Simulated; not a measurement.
# Co2O8Gd2, a composed functional: a self-consistent calculation at fixed positions

Program: an electronic-structure code (development build), plane waves with its own PAW datasets. The cell is a known structure type with other elements put in, at an estimated volume. It was generated, and needn't be a real material.

## Input

Lengths are in Å, energies in eV and positions fractional. Keys for the starting density, mixing and convergence are left out.

```yaml
crystal:
  lattice:
    - [0.0, 5.24921506, 0.0]
    - [5.24921506, 0.0, 0.0]
    - [2.62460753, 2.62460753, -5.67006732]
  atoms:
    - { symbol: Co, position: [0.0, 0.0, 0.0] }
    - { symbol: Co, position: [0.75, 0.25, 0.5] }
    - { symbol: O, position: [0.2449, 0.3291, 0.83] }
    - { symbol: O, position: [0.0791, 0.1751, 0.33] }
    - { symbol: O, position: [0.9251, 0.8409, 0.83] }
    - { symbol: O, position: [0.5909, 0.4949, 0.33] }
    - { symbol: O, position: [0.5051, 0.9209, 0.67] }
    - { symbol: O, position: [0.6709, 0.0749, 0.17] }
    - { symbol: O, position: [0.8249, 0.4091, 0.67] }
    - { symbol: O, position: [0.1591, 0.7551, 0.17] }
    - { symbol: Gd, position: [0.5, 0.5, 0.0] }
    - { symbol: Gd, position: [0.25, 0.75, 0.5] }
kpoints:
  mp_grid: { grid: [4, 4, 3], shift: [0.0, 0.0, 0.5] }
magnetization:
  spin_polarized: false
scf:
  occupations: { method: fermi_dirac }
  lower_state_search: "off"
hamiltonian:
  pseudopotentials: { kind: paw }
  xc: { exchange: rpbe, correlation: pbe }
basis:
  ecutwfc: 420
```

## Result

- Free energy: -33487.4229 eV per cell, -2790.6186 eV per atom (its zero depends on the PAW datasets)
- Energy extrapolated to zero smearing: -33486.5994 eV per cell
- Valence electrons: 118
- k-points at the start of the run: 26
- Spin: not polarised

Electrons near each atom are the smooth valence density's integral over a sphere (radii in Å: Co 1.39, O 0.95, Gd 1.40). The spheres may overlap, only waves up to 11 Å⁻¹ are summed, and the values aren't ionic charges.

| Atom | Electrons |
|---|---|
| Co 1 | 17.70 |
| Co 2 | 17.70 |
| O 3 | 5.57 |
| O 4 | 5.57 |
| O 5 | 5.57 |
| O 6 | 5.57 |
| O 7 | 5.57 |
| O 8 | 5.57 |
| O 9 | 5.57 |
| O 10 | 5.57 |
| Gd 11 | 15.75 |
| Gd 12 | 15.75 |

Long-wave Fourier components of the smooth valence density, as its integral over the cell times exp(-iG·r), in electrons:

| h k l | d, Å | Re | Im |
|---|---|---|---|
| 0 1 0 | 4.764 | 3.29 | -3.29 |
| 0 1 1 | 4.764 | 3.29 | 3.29 |
| 1 0 0 | 4.764 | 3.29 | 3.29 |
| 1 0 1 | 4.764 | 3.29 | -3.29 |
| 1 1 0 | 3.106 | 46.9 | 0.00 |
| 1 1 2 | 3.106 | 46.9 | 0.00 |
| 1 -1 1 | 3.106 | 46.9 | 0.00 |
| 1 -1 -1 | 3.106 | 46.9 | 0.00 |
| 0 1 2 | 3.067 | 6.10 | -6.10 |
| 0 1 -1 | 3.067 | 6.10 | 6.10 |
| 1 0 2 | 3.067 | 6.10 | 6.10 |
| 1 0 -1 | 3.067 | 6.10 | -6.10 |
| 0 0 2 | 2.835 | 25.6 | 0.00 |
| 0 2 1 | 2.625 | 18.6 | 0.00 |

This state isn't known to be the ground state.
